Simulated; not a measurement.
# Ni2Na2F6, PBE: a self-consistent calculation at fixed positions

Program: an electronic-structure code (development build), plane waves with its own PAW datasets. The cell is strained, with displaced atoms. It was generated, and needn't be a real material.

## Input

Lengths are in Å, energies in eV and positions fractional. Keys for the starting density, mixing and convergence are left out.

```yaml
crystal:
  lattice:
    - [3.098378, -0.002839, 0.000866]
    - [1.553901, -5.133559, 0.005164]
    - [-0.002114, 0.006959, -7.565375]
  atoms:
    - { symbol: Ni, position: [0.986387, 0.997401, 0.998474] }
    - { symbol: Ni, position: [0.049878, 0.969538, 0.49382] }
    - { symbol: Na, position: [0.271334, 0.492116, 0.732654] }
    - { symbol: Na, position: [0.724014, 0.525024, 0.238972] }
    - { symbol: F, position: [0.950494, 0.156079, 0.749203] }
    - { symbol: F, position: [0.081761, 0.880898, 0.258964] }
    - { symbol: F, position: [0.623004, 0.749153, 0.921967] }
    - { symbol: F, position: [0.387203, 0.217624, 0.4319] }
    - { symbol: F, position: [0.387771, 0.252539, 0.035421] }
    - { symbol: F, position: [0.580926, 0.753412, 0.565892] }
kpoints:
  mp_grid: { grid: [6, 4, 3], shift: [0.0, 0.0, 0.0] }
magnetization:
  spin_polarized: false
scf:
  occupations: { method: fermi_dirac }
  lower_state_search: "off"
hamiltonian:
  pseudopotentials: { kind: paw }
  xc: pbe
basis:
  ecutwfc: 420
```

## Result

- Free energy: -19504.5459 eV per cell, -1950.4546 eV per atom (its zero depends on the PAW datasets)
- Energy extrapolated to zero smearing: -19504.3851 eV per cell
- Valence electrons: 96
- k-points at the start of the run: 38
- Spin: not polarised

Electrons near each atom are the smooth valence density's integral over a sphere (radii in Å: Ni 1.38, Na 1.40, F 0.96). The spheres may overlap, only waves up to 11 Å⁻¹ are summed, and the values aren't ionic charges.

| Atom | Electrons |
|---|---|
| Ni 1 | 17.46 |
| Ni 2 | 18.06 |
| Na 3 | 8.33 |
| Na 4 | 8.21 |
| F 5 | 6.70 |
| F 6 | 6.73 |
| F 7 | 6.68 |
| F 8 | 6.69 |
| F 9 | 6.68 |
| F 10 | 6.74 |

Long-wave Fourier components of the smooth valence density, as the integral over the cell of the density times exp(-iG·r), in electrons:

| h k l | d, Å | Re | Im |
|---|---|---|---|
| 0 0 1 | 7.565 | -0.48 | 1.17 |
| 0 1 0 | 5.132 | 25.8 | 3.20 |
| 0 1 -1 | 4.251 | -2.82 | -1.37 |
| 0 1 1 | 4.244 | 0.64 | -5.52 |
| 0 0 2 | 3.783 | 20.0 | 2.03 |
| 0 1 -2 | 3.048 | 32.9 | -3.59 |
| 0 1 2 | 3.042 | 34.0 | 6.09 |
| 1 1 0 | 2.968 | 22.4 | -3.48 |
| 1 0 0 | 2.965 | 17.0 | -4.66 |
| 1 1 -1 | 2.764 | 2.00 | 4.69 |
| 1 1 1 | 2.762 | -3.16 | 2.37 |
| 1 0 -1 | 2.760 | -2.46 | 7.87 |
| 1 0 1 | 2.760 | 4.37 | 6.27 |
| 0 2 0 | 2.566 | 15.0 | 2.47 |

This state isn't known to be the ground state. Spin polarisation was switched off, and a magnetic state may lie much lower.
